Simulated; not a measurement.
# Ge4Rb4I12, a composed functional: a self-consistent calculation at fixed positions

Program: an electronic-structure code (development build), plane waves with its own PAW datasets. The cell is disordered. It was generated, and needn't be a real material.

## Input

Lengths are in Å, energies in eV and positions fractional. Keys for the starting density, mixing and convergence are left out.

```yaml
crystal:
  lattice:
    - [7.663526, -0.351377, -0.026945]
    - [0.7496, 10.225166, -0.527528]
    - [0.423364, 3.378516, 10.906711]
  atoms:
    - { symbol: Ge, position: [0.393868, 0.073954, 0.374076] }
    - { symbol: Ge, position: [0.397777, 0.411115, 0.423532] }
    - { symbol: Ge, position: [0.722128, 0.17, 0.614658] }
    - { symbol: Ge, position: [0.81796, 0.675549, 0.232705] }
    - { symbol: Rb, position: [0.732515, 0.209588, 0.997583] }
    - { symbol: Rb, position: [0.234568, 0.277811, 0.86756] }
    - { symbol: Rb, position: [0.175152, 0.707594, 0.821644] }
    - { symbol: Rb, position: [0.963141, 0.494001, 0.542363] }
    - { symbol: I, position: [0.677714, 0.835017, 0.420727] }
    - { symbol: I, position: [0.997996, 0.055443, 0.268365] }
    - { symbol: I, position: [0.402145, 0.693968, 0.226846] }
    - { symbol: I, position: [0.740747, 0.587688, 0.98281] }
    - { symbol: I, position: [0.990758, 0.958168, 0.5521] }
    - { symbol: I, position: [0.942218, 0.377657, 0.246101] }
    - { symbol: I, position: [0.469275, 0.915225, 0.965938] }
    - { symbol: I, position: [0.668827, 0.831733, 0.735166] }
    - { symbol: I, position: [0.491682, 0.543243, 0.636963] }
    - { symbol: I, position: [0.355171, 0.404577, 0.148705] }
    - { symbol: I, position: [0.060979, 0.890101, 0.06459] }
    - { symbol: I, position: [0.341101, 0.059603, 0.653509] }
kpoints:
  mp_grid: { grid: [3, 2, 2], shift: [0.0, 0.0, 0.0] }
magnetization:
  spin_polarized: false
scf:
  occupations: { method: fermi_dirac, width: 0.0656 }
  lower_state_search: "off"
hamiltonian:
  pseudopotentials: { kind: paw }
  xc: { exchange: b88, correlation: pbe }
basis:
  ecutwfc: 420
```

## Result

- Free energy: -120760.9328 eV per cell, -6038.0466 eV per atom (its zero depends on the PAW datasets)
- Energy extrapolated to zero smearing: -120760.8472 eV per cell
- Valence electrons: 296
- k-points at the start of the run: 8
- Spin: not polarised

Electrons near each atom are the smooth valence density's integral over a sphere (radii in Å: Ge 1.40, Rb 1.40, I 1.40). The spheres may overlap, only waves up to 11 Å⁻¹ are summed, and the values aren't ionic charges.

| Atom | Electrons |
|---|---|
| Ge 1 | 12.21 |
| Ge 2 | 12.31 |
| Ge 3 | 12.33 |
| Ge 4 | 12.29 |
| Rb 5 | 7.44 |
| Rb 6 | 7.43 |
| Rb 7 | 7.44 |
| Rb 8 | 7.45 |
| I 9 | 15.06 |
| I 10 | 15.06 |
| I 11 | 15.02 |
| I 12 | 15.05 |
| I 13 | 15.07 |
| I 14 | 15.03 |
| I 15 | 15.08 |
| I 16 | 15.03 |
| I 17 | 15.08 |
| I 18 | 15.08 |
| I 19 | 15.06 |
| I 20 | 15.04 |

Long-wave Fourier components of the smooth valence density, as the integral over the cell of the density times exp(-iG·r), in electrons:

| h k l | d, Å | Re | Im |
|---|---|---|---|
| 0 0 1 | 11.067 | -14.0 | -28.1 |
| 0 1 0 | 9.942 | 19.9 | 25.7 |
| 0 1 1 | 8.520 | -19.9 | 37.7 |
| 1 0 0 | 7.668 | -23.6 | 9.62 |
| 0 1 -1 | 6.625 | -12.1 | -3.11 |
| 1 0 1 | 6.344 | 1.03 | -30.6 |
| 1 0 -1 | 6.263 | 15.1 | 19.8 |
| 1 1 0 | 6.141 | -8.42 | -13.9 |
| 1 -1 0 | 6.005 | 42.6 | 5.92 |
| 1 1 1 | 5.788 | -6.53 | -24.2 |
| 1 -1 -1 | 5.615 | -24.6 | 3.05 |
| 0 0 2 | 5.534 | -7.00 | -27.5 |
| 0 1 2 | 5.442 | 10.5 | 4.51 |
| 1 1 -1 | 5.031 | 7.00 | -9.05 |

This state isn't known to be the ground state.
